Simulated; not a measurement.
# La2TeC2, PBE: a self-consistent calculation at fixed positions

Program: an electronic-structure code (development build), plane waves with its own PAW datasets. The cell is a known structure type with other elements put in, at an estimated volume. It was generated, and needn't be a real material.

## Input

Lengths are in Å, energies in eV and positions fractional. Keys for the starting density, mixing and convergence are left out.

```yaml
crystal:
  lattice:
    - [-3.173889, 3.173889, 3.174592]
    - [3.173889, -3.173889, 3.174592]
    - [3.173889, 3.173889, -3.174592]
  atoms:
    - { symbol: La, position: [0.75, 0.25, 0.5] }
    - { symbol: La, position: [0.25, 0.75, 0.5] }
    - { symbol: Te, position: [0.5, 0.5, 0.0] }
    - { symbol: C, position: [0.89724, 0.89724, 0.0] }
    - { symbol: C, position: [0.10276, 0.10276, 0.0] }
kpoints:
  mp_grid: { grid: [4, 4, 4], shift: [0.5, 0.5, 0.5] }
magnetization:
  spin_polarized: false
scf:
  occupations: { method: gaussian, width: 0.0107 }
  lower_state_search: "off"
hamiltonian:
  pseudopotentials: { kind: paw }
  xc: pbe
basis:
  ecutwfc: 420
```

## Result

- Free energy: -19979.3097 eV per cell, -3995.8619 eV per atom (its zero depends on the PAW datasets)
- Energy extrapolated to zero smearing: -19979.3093 eV per cell
- Valence electrons: 46
- k-points at the start of the run: 11
- Spin: not polarised

Electrons near each atom are the smooth valence density's integral over a sphere (radii in Å: La 1.40, Te 1.40, C 1.06). The spheres may overlap, only waves up to 11 Å⁻¹ are summed, and the values aren't ionic charges.

| Atom | Electrons |
|---|---|
| La 1 | 8.31 |
| La 2 | 8.31 |
| Te 3 | 14.02 |
| C 4 | 4.00 |
| C 5 | 4.00 |

Long-wave Fourier components of the smooth valence density, as its integral over the cell times exp(-iG·r), in electrons:

| h k l | d, Å | Re | Im |
|---|---|---|---|
| 0 1 0 | 4.489 | -7.21 | 0.00 |
| 0 1 -1 | 4.489 | -7.21 | 0.00 |
| 1 0 0 | 4.489 | -7.21 | 0.00 |
| 1 0 -1 | 4.489 | -7.21 | 0.00 |
| 0 0 1 | 4.489 | 5.06 | 0.00 |
| 1 -1 0 | 4.489 | 5.06 | 0.00 |
| 1 1 -1 | 3.175 | 2.98 | 0.00 |
| 1 -1 1 | 3.174 | 23.6 | 0.00 |
| 1 -1 -1 | 3.174 | 23.6 | 0.00 |
| 0 2 -1 | 2.592 | 15.0 | 0.00 |
| 1 1 0 | 2.592 | 15.0 | 0.00 |
| 1 1 -2 | 2.592 | 15.0 | 0.00 |
| 2 0 -1 | 2.592 | 15.0 | 0.00 |
| 0 1 1 | 2.592 | -5.00 | 0.00 |

This state isn't known to be the ground state.
